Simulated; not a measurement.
# C4Gd2, PBE +U with spin-orbit coupling: a self-consistent calculation at fixed positions

Program: an electronic-structure code (development build), plane waves with its own PAW datasets. The cell is a known structure type with other elements put in, at an estimated volume. It was generated, and needn't be a real material.

## Input

Lengths are in Å, energies in eV and positions fractional. Keys for the starting density, mixing and convergence are left out.

```yaml
crystal:
  lattice:
    - [3.668388, 3.668388, 0.0]
    - [-3.668388, 3.668388, 0.0]
    - [1.834194, 1.834194, -3.125814]
  atoms:
    - { symbol: C, position: [0.388, 0.0, 0.224] }
    - { symbol: C, position: [0.888, 0.5, 0.224] }
    - { symbol: C, position: [0.112, 0.5, 0.776] }
    - { symbol: C, position: [0.612, 0.0, 0.776] }
    - { symbol: Gd, position: [0.0, 0.0, 0.0], spin: 7, spin_axis: [0.45156, 0.45156, -0.76954] }
    - { symbol: Gd, position: [0.5, 0.5, 0.0], spin: -7, spin_axis: [0.45156, 0.45156, -0.76954] }
kpoints:
  mp_grid: { grid: [5, 4, 6], shift: [0.0, 0.0, 0.5] }
magnetization:
  noncollinear: true
  spin_orbit: true
scf:
  occupations: { method: cold, width: 0.2035 }
hamiltonian:
  pseudopotentials: { kind: paw_fr }
  xc: pbe
  hubbard:
    projectors: all-electron-ortho-atomic
    sites: [{ species: Gd, l: f, u: 7.88, j: 0.57 }]
total_charge: 1
basis:
  ecutwfc: 420
```

## Result

- Free energy: -19701.1315 eV per cell, -3283.5219 eV per atom (its zero depends on the PAW datasets)
- Energy extrapolated to zero smearing: -19701.1302 eV per cell
- Valence electrons: 51
- k-points at the start of the run: 45
- Spin: spinor wavefunctions
- Total spin moment of the cell: about (0.0, 0.0, 0.0) μB

Electrons near each atom are the smooth valence density's integral over a sphere (radii in Å: C 1.06, Gd 1.40). The spheres may overlap, only waves up to 11 Å⁻¹ are summed, and the values aren't ionic charges. The spin moments are the program's own, under a smooth weight round each atom that overlaps its neighbours', so an atom can show some of a neighbour's spin and they needn't add up to the total.

| Atom | Electrons | Spin moment (x, y, z), μB |
|---|---|---|
| C 1 | 3.96 | 0.00, 0.00, -0.01 |
| C 2 | 3.96 | 0.00, 0.00, 0.01 |
| C 3 | 3.96 | 0.00, 0.00, 0.01 |
| C 4 | 3.96 | 0.00, 0.00, -0.01 |
| Gd 5 | 15.64 | 0.42, 0.42, -6.59 |
| Gd 6 | 15.64 | -0.42, -0.42, 6.59 |

Eigenvalues of the Hubbard occupation matrices (spin and orbital together):

- Gd 5 4f: 0.00 0.00 0.00 0.00 0.00 0.00 0.01 1.00 1.00 1.00 1.00 1.00 1.00 1.00
- Gd 6 4f: 0.00 0.00 0.00 0.00 0.00 0.00 0.01 1.00 1.00 1.00 1.00 1.00 1.00 1.00

Long-wave Fourier components of the smooth valence density, as its integral over the cell times exp(-iG·r), in electrons:

| h k l | d, Å | Re | Im |
|---|---|---|---|
| 1 -1 0 | 3.164 | 14.2 | 0.00 |
| 1 -1 1 | 3.164 | 14.2 | 0.00 |
| 1 1 0 | 3.164 | 14.2 | 0.00 |
| 1 1 1 | 3.164 | 14.2 | 0.00 |
| 0 0 1 | 3.126 | 22.6 | 0.00 |
| 2 0 1 | 2.594 | 26.1 | 0.00 |
| 0 2 0 | 2.594 | 26.1 | 0.00 |
| 2 0 0 | 1.996 | 13.7 | 0.00 |
| 2 0 2 | 1.996 | 13.6 | 0.00 |
| 0 2 1 | 1.996 | 13.7 | 0.00 |
| 0 2 -1 | 1.996 | 13.7 | 0.00 |
| 2 -2 1 | 1.834 | 15.1 | 0.00 |
| 2 2 1 | 1.834 | 15.1 | 0.00 |
| 1 1 2 | 1.812 | 12.6 | 0.00 |

This state isn't known to be the ground state.
